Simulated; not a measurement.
# F6FeNb, r2SCAN: a self-consistent calculation at fixed positions

Program: an electronic-structure code (development build), plane waves with its own PAW datasets. The cell matches entry 1000244 of the Crystallography Open Database, at 0.988 times its volume per atom.

## Input

Lengths are in Å, energies in eV and positions fractional. Keys for the starting density, mixing and convergence are left out.

```yaml
crystal:
  lattice:
    - [2.68613687, 1.55084044, 4.69606361]
    - [-2.68613687, 1.55084044, 4.69606361]
    - [0.0, -3.10168088, 4.69606361]
  atoms:
    - { symbol: F, position: [0.3557, 0.1713, 0.7379] }
    - { symbol: F, position: [0.7379, 0.3557, 0.1713] }
    - { symbol: F, position: [0.1713, 0.7379, 0.3557] }
    - { symbol: F, position: [0.6443, 0.8287, 0.2621] }
    - { symbol: F, position: [0.2621, 0.6443, 0.8287] }
    - { symbol: F, position: [0.8287, 0.2621, 0.6443] }
    - { symbol: Fe, position: [0.0, 0.0, 0.0] }
    - { symbol: Nb, position: [0.5, 0.5, 0.5] }
kpoints:
  mp_grid: { grid: [4, 4, 4], shift: [0.0, 0.0, 0.0] }
magnetization:
  spin_polarized: true
scf:
  occupations: { method: gaussian, width: 0.0318 }
hamiltonian:
  pseudopotentials: { kind: paw }
  xc: r2scan
basis:
  ecutwfc: 500
```

## Result

- Free energy: -13913.5060 eV per cell, -1739.1882 eV per atom (its zero depends on the PAW datasets)
- Energy extrapolated to zero smearing: -13913.5058 eV per cell
- Valence electrons: 71
- k-points at the start of the run: 36 (the crystal's symmetry wasn't imposed)
- Spin: collinear
- Total spin moment of the cell: about 3.0 μB

Electrons near each atom are the smooth valence density's integral over a sphere (radii in Å: F 0.96, Fe 1.40, Nb 1.40). The spheres may overlap, only waves up to 11 Å⁻¹ are summed, and the values aren't ionic charges. The spin moments are the program's own, from other spheres that don't overlap.

| Atom | Electrons | Spin moment, μB |
|---|---|---|
| F 1 | 6.80 | 0.01 |
| F 2 | 6.80 | 0.01 |
| F 3 | 6.80 | 0.01 |
| F 4 | 6.80 | 0.01 |
| F 5 | 6.80 | 0.01 |
| F 6 | 6.80 | 0.01 |
| Fe 7 | 15.15 | 3.38 |
| Nb 8 | 12.43 | -0.38 |

Long-wave Fourier components of the smooth valence density, as its integral over the cell times exp(-iG·r), in electrons:

| h k l | d, Å | Re | Im |
|---|---|---|---|
| 1 1 1 | 4.696 | 0.55 | 0.00 |
| 0 1 0 | 4.418 | 1.44 | 0.00 |
| 1 0 0 | 4.418 | 1.50 | 0.00 |
| 0 0 1 | 4.418 | 1.48 | 0.00 |
| 0 1 1 | 3.882 | 29.3 | 0.00 |
| 1 0 1 | 3.882 | 29.2 | 0.00 |
| 1 1 0 | 3.882 | 29.2 | 0.00 |
| 1 2 1 | 2.808 | 10.3 | 0.00 |
| 2 1 1 | 2.808 | 10.3 | 0.00 |
| 1 1 2 | 2.808 | 10.3 | 0.00 |
| 1 -1 0 | 2.686 | 3.63 | 0.00 |
| 0 1 -1 | 2.686 | 3.59 | 0.00 |
| 1 0 -1 | 2.686 | 3.54 | 0.00 |
| 1 2 2 | 2.410 | 5.53 | 0.00 |

This state isn't known to be the ground state.
